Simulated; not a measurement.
# Au2Gd2, PBE: a self-consistent calculation at fixed positions

Program: an electronic-structure code (development build), plane waves with its own PAW datasets. The cell is disordered. It was generated, and needn't be a real material.

## Input

Lengths are in Å, energies in eV and positions fractional. Keys for the starting density, mixing and convergence are left out.

```yaml
crystal:
  lattice:
    - [4.8372, -0.419868, -1.149913]
    - [0.346056, 4.340141, 0.772716]
    - [1.552413, 0.025005, 4.680456]
  atoms:
    - { symbol: Au, position: [0.356267, 0.100011, 0.937666] }
    - { symbol: Au, position: [0.696022, 0.091208, 0.427444] }
    - { symbol: Gd, position: [0.837995, 0.721873, 0.965077] }
    - { symbol: Gd, position: [0.292442, 0.570104, 0.426082] }
kpoints:
  mp_grid: { grid: [4, 4, 4], shift: [0.0, 0.5, 0.5] }
magnetization:
  spin_polarized: false
scf:
  occupations: { method: fermi_dirac }
  lower_state_search: "off"
hamiltonian:
  pseudopotentials: { kind: paw }
  xc: pbe
basis:
  ecutwfc: 420
```

## Result

- Free energy: -44951.5851 eV per cell, -11237.8963 eV per atom (its zero depends on the PAW datasets)
- Energy extrapolated to zero smearing: -44950.7224 eV per cell
- Valence electrons: 74
- k-points at the start of the run: 32
- Spin: not polarised

Electrons near each atom are the smooth valence density's integral over a sphere (radii in Å: Au 1.40, Gd 1.40). The spheres may overlap, only waves up to 11 Å⁻¹ are summed, and the values aren't ionic charges.

| Atom | Electrons |
|---|---|
| Au 1 | 17.85 |
| Au 2 | 17.85 |
| Gd 3 | 15.86 |
| Gd 4 | 15.86 |

Long-wave Fourier components of the smooth valence density, as the integral over the cell of the density times exp(-iG·r), in electrons:

| h k l | d, Å | Re | Im |
|---|---|---|---|
| 1 0 0 | 4.961 | -11.3 | 0.87 |
| 0 0 1 | 4.813 | 1.57 | -4.19 |
| 0 1 0 | 4.327 | 10.2 | 2.07 |
| 1 0 1 | 3.635 | 7.60 | 0.76 |
| 0 1 1 | 3.596 | 7.14 | 9.85 |
| 1 -1 0 | 3.372 | -4.01 | -1.27 |
| 1 0 -1 | 3.298 | 2.97 | -2.26 |
| 1 1 0 | 3.160 | -12.0 | 20.9 |
| 0 1 -1 | 2.938 | 6.94 | 2.28 |
| 1 1 1 | 2.937 | -19.2 | -26.7 |
| 1 -1 -1 | 2.887 | 3.27 | -38.4 |
| 1 -1 1 | 2.652 | 27.5 | -23.9 |
| 2 0 0 | 2.480 | -21.3 | 15.7 |
| 1 1 -1 | 2.421 | -30.1 | -4.61 |

This state isn't known to be the ground state. Spin polarisation was switched off, and a magnetic state may lie much lower.
